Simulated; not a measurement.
# YLiFe2O5, r2SCAN: a self-consistent calculation at fixed positions

Program: an electronic-structure code (development build), plane waves with its own PAW datasets. The cell is a known structure type with other elements put in, at an estimated volume. It was generated, and needn't be a real material.

## Input

Lengths are in Å, energies in eV and positions fractional. Keys for the starting density, mixing and convergence are left out.

```yaml
crystal:
  lattice:
    - [3.660993, 0.0, 0.0]
    - [0.0, 3.642508, 0.0]
    - [0.0, 0.0, 7.041452]
  atoms:
    - { symbol: "Y", position: [0.0, 0.0, 0.5] }
    - { symbol: Li, position: [0.0, 0.0, 0.0] }
    - { symbol: Fe, position: [0.5, 0.5, 0.26399] }
    - { symbol: Fe, position: [0.5, 0.5, 0.73601] }
    - { symbol: O, position: [0.5, 0.5, 0.0] }
    - { symbol: O, position: [0.5, 0.0, 0.3137] }
    - { symbol: O, position: [0.5, 0.0, 0.6863] }
    - { symbol: O, position: [0.0, 0.5, 0.3127] }
    - { symbol: O, position: [0.0, 0.5, 0.6873] }
kpoints:
  mp_grid: { grid: [5, 5, 3], shift: [0.5, 0.0, 0.5] }
magnetization:
  spin_polarized: false
scf:
  occupations: { method: fermi_dirac, width: 0.0879 }
  lower_state_search: "off"
hamiltonian:
  pseudopotentials: { kind: paw }
  xc: r2scan
basis:
  ecutwfc: 500
```

## Result

- Free energy: -15882.6791 eV per cell, -1764.7421 eV per atom (its zero depends on the PAW datasets)
- Energy extrapolated to zero smearing: -15882.5550 eV per cell
- Valence electrons: 76
- k-points at the start of the run: 18
- Spin: not polarised

Electrons near each atom are the smooth valence density's integral over a sphere (radii in Å: Y 1.40, Li 1.40, Fe 1.40, O 0.95). The spheres may overlap, only waves up to 11 Å⁻¹ are summed, and the values aren't ionic charges.

| Atom | Electrons |
|---|---|
| Y 1 | 9.36 |
| Li 2 | 2.31 |
| Fe 3 | 17.12 |
| Fe 4 | 17.12 |
| O 5 | 5.65 |
| O 6 | 5.84 |
| O 7 | 5.84 |
| O 8 | 5.84 |
| O 9 | 5.84 |

Long-wave Fourier components of the smooth valence density, as its integral over the cell times exp(-iG·r), in electrons:

| h k l | d, Å | Re | Im |
|---|---|---|---|
| 0 0 1 | 7.042 | -12.4 | 0.00 |
| 1 0 0 | 3.661 | -21.4 | 0.00 |
| 0 1 0 | 3.643 | -21.4 | 0.00 |
| 0 0 2 | 3.521 | -24.8 | 0.00 |
| 1 0 1 | 3.248 | -6.57 | 0.00 |
| 1 0 -1 | 3.248 | -6.57 | 0.00 |
| 0 1 1 | 3.235 | -6.65 | 0.00 |
| 0 1 -1 | 3.235 | -6.65 | 0.00 |
| 1 1 0 | 2.582 | 14.4 | 0.00 |
| 1 -1 0 | 2.582 | 14.4 | 0.00 |
| 1 0 2 | 2.538 | 22.1 | 0.00 |
| 1 0 -2 | 2.538 | 22.1 | 0.00 |
| 0 1 2 | 2.531 | 22.2 | 0.00 |
| 0 1 -2 | 2.531 | 22.2 | 0.00 |

This state isn't known to be the ground state.
